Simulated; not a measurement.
# Tl4O4Cr2Br2, RPBE: a self-consistent calculation at fixed positions

Program: an electronic-structure code (development build), plane waves with its own PAW datasets. The cell is a stack of two films. It was generated, and needn't be a real material.

## Input

Lengths are in Å, energies in eV and positions fractional. Keys for the starting density, mixing and convergence are left out.

```yaml
crystal:
  lattice:
    - [11.996424, 0.043837, -0.003825]
    - [-0.013858, -3.757622, 0.004713]
    - [-0.002045, -0.007974, 6.422066]
  atoms:
    - { symbol: Tl, position: [0.771534, 0.272889, 0.20496] }
    - { symbol: Tl, position: [0.039953, 0.778775, 0.297882] }
    - { symbol: Tl, position: [0.288733, 0.259725, 0.39123] }
    - { symbol: Tl, position: [0.529811, 0.792978, 0.133385] }
    - { symbol: O, position: [0.15118, 0.284112, 0.086641] }
    - { symbol: O, position: [0.669865, 0.779296, 0.410919] }
    - { symbol: Cr, position: [0.513595, 0.840796, 0.755784] }
    - { symbol: Cr, position: [0.293496, 0.332285, 0.787428] }
    - { symbol: O, position: [0.334593, 0.825229, 0.841674] }
    - { symbol: O, position: [0.478282, 0.352236, 0.701872] }
    - { symbol: Br, position: [0.746334, 0.819854, 0.718124] }
    - { symbol: Br, position: [0.049978, 0.302852, 0.812205] }
kpoints:
  mp_grid: { grid: [2, 5, 3], shift: [0.5, 0.5, 0.5] }
magnetization:
  spin_polarized: false
scf:
  occupations: { method: fermi_dirac, width: 0.0267 }
  lower_state_search: "off"
hamiltonian:
  pseudopotentials: { kind: paw }
  xc: rpbe
basis:
  ecutwfc: 420
```

## Result

- Free energy: -60448.8225 eV per cell, -5037.4019 eV per atom (its zero depends on the PAW datasets)
- Energy extrapolated to zero smearing: -60448.8070 eV per cell
- Valence electrons: 118
- k-points at the start of the run: 15
- Spin: not polarised

Electrons near each atom are the smooth valence density's integral over a sphere (radii in Å: Tl 1.40, O 0.95, Cr 1.40, Br 1.40). The spheres may overlap, only waves up to 11 Å⁻¹ are summed, and the values aren't ionic charges.

| Atom | Electrons |
|---|---|
| Tl 1 | 11.15 |
| Tl 2 | 11.13 |
| Tl 3 | 11.25 |
| Tl 4 | 11.30 |
| O 5 | 5.43 |
| O 6 | 5.43 |
| Cr 7 | 13.43 |
| Cr 8 | 13.26 |
| O 9 | 5.59 |
| O 10 | 5.59 |
| Br 11 | 5.99 |
| Br 12 | 6.00 |

Long-wave Fourier components of the smooth valence density, as its integral over the cell times exp(-iG·r), in electrons:

| h k l | d, Å | Re | Im |
|---|---|---|---|
| 1 0 0 | 11.996 | -20.7 | -13.3 |
| 0 0 1 | 6.422 | 4.54 | 3.75 |
| 2 0 0 | 5.998 | -2.09 | -4.13 |
| 1 0 -1 | 5.663 | -15.7 | 18.4 |
| 1 0 1 | 5.660 | 12.4 | -22.1 |
| 2 0 -1 | 4.385 | 18.7 | -7.05 |
| 2 0 1 | 4.382 | -7.08 | 3.64 |
| 3 0 0 | 3.999 | 2.24 | -4.29 |
| 0 1 0 | 3.757 | 2.05 | -0.26 |
| 1 -1 0 | 3.593 | 12.7 | 18.9 |
| 1 1 0 | 3.578 | -23.3 | -5.37 |
| 3 0 -1 | 3.395 | -5.86 | 0.27 |
| 3 0 1 | 3.393 | -20.4 | -2.87 |
| 0 1 1 | 3.247 | 0.66 | -2.54 |

This state isn't known to be the ground state.
